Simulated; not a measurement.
# Pd2O4Ag4, a composed functional +U: a self-consistent calculation at fixed positions

Program: an electronic-structure code (development build), plane waves with its own PAW datasets. The cell is a slab in vacuum. It was generated, and needn't be a real material.

## Input

Lengths are in Å, energies in eV and positions fractional. Keys for the starting density, mixing and convergence are left out.

```yaml
crystal:
  lattice:
    - [3.04193, 0.0, 0.0]
    - [1.589135, -8.501273, 0.0]
    - [0.0, 0.0, 21.57565278]
  atoms:
    - { symbol: Pd, position: [0.825145, 0.338246, 0.466673], spin: 1.0 }
    - { symbol: Pd, position: [0.581242, 0.779208, 0.59479939], spin: 1.0 }
    - { symbol: O, position: [0.277071, 0.431504, 0.41688309] }
    - { symbol: O, position: [0.042128, 0.868025, 0.54189886] }
    - { symbol: O, position: [0.583926, 0.801543, 0.39396259] }
    - { symbol: O, position: [0.357139, 0.247436, 0.52031409] }
    - { symbol: Ag, position: [0.148103, 0.653908, 0.47962527] }
    - { symbol: Ag, position: [0.929562, 0.095621, 0.60603741] }
    - { symbol: Ag, position: [0.488219, 0.018942, 0.46182222] }
    - { symbol: Ag, position: [0.258156, 0.466833, 0.58354312] }
kpoints:
  mp_grid: { grid: [6, 2, 1], shift: [0.5, 0.0, 0.0] }
magnetization:
  spin_polarized: true
scf:
  occupations: { method: fermi_dirac }
hamiltonian:
  pseudopotentials: { kind: paw }
  xc: { exchange: { rpw86: 0.2, pbe: 0.8 }, correlation: lda }
  hubbard:
    projectors: all-electron-ortho-atomic
    sites: [{ species: Pd, l: d, u: 3.82, j: 0.46 }]
efield:
  axis: 3
  dipole_correction: true
basis:
  ecutwfc: 420
```

## Result

- Free energy: -46971.7290 eV per cell, -4697.1729 eV per atom (its zero depends on the PAW datasets)
- Energy extrapolated to zero smearing: -46971.6454 eV per cell
- Valence electrons: 136
- k-points at the start of the run: 6
- Spin: collinear
- Total spin moment of the cell: about 1.8 μB

Electrons near each atom are the smooth valence density's integral over a sphere (radii in Å: Pd 1.40, O 0.95, Ag 1.40). The spheres may overlap, only waves up to 11 Å⁻¹ are summed, and the values aren't ionic charges. The spin moments are the program's own, from other spheres that don't overlap.

| Atom | Electrons | Spin moment, μB |
|---|---|---|
| Pd 1 | 17.54 | 0.08 |
| Pd 2 | 17.28 | 0.02 |
| O 3 | 5.50 | 0.25 |
| O 4 | 5.57 | 0.05 |
| O 5 | 5.22 | 1.12 |
| O 6 | 5.60 | 0.03 |
| Ag 7 | 17.90 | 0.12 |
| Ag 8 | 17.82 | 0.00 |
| Ag 9 | 17.84 | 0.07 |
| Ag 10 | 17.93 | 0.01 |

Long-wave Fourier components of the smooth valence density, as its integral over the cell times exp(-iG·r), in electrons:

| h k l | d, Å | Re | Im |
|---|---|---|---|
| 0 0 1 | 21.576 | -122 | 16.0 |
| 0 0 2 | 10.788 | 84.5 | -23.2 |
| 0 1 0 | 8.501 | -0.45 | 2.70 |
| 0 1 1 | 7.909 | 0.77 | 1.79 |
| 0 1 -1 | 7.909 | 2.80 | -5.26 |
| 0 0 3 | 7.192 | -38.6 | 17.2 |
| 0 1 2 | 6.677 | -2.00 | -5.39 |
| 0 1 -2 | 6.677 | -7.58 | 3.98 |
| 0 1 3 | 5.491 | 1.79 | 6.05 |
| 0 1 -3 | 5.491 | 12.5 | 0.88 |
| 0 0 4 | 5.394 | -0.23 | 0.16 |
| 0 1 4 | 4.554 | 1.07 | -3.59 |
| 0 1 -4 | 4.554 | -14.8 | -6.87 |
| 0 0 5 | 4.315 | 21.6 | -22.1 |

This state isn't known to be the ground state.
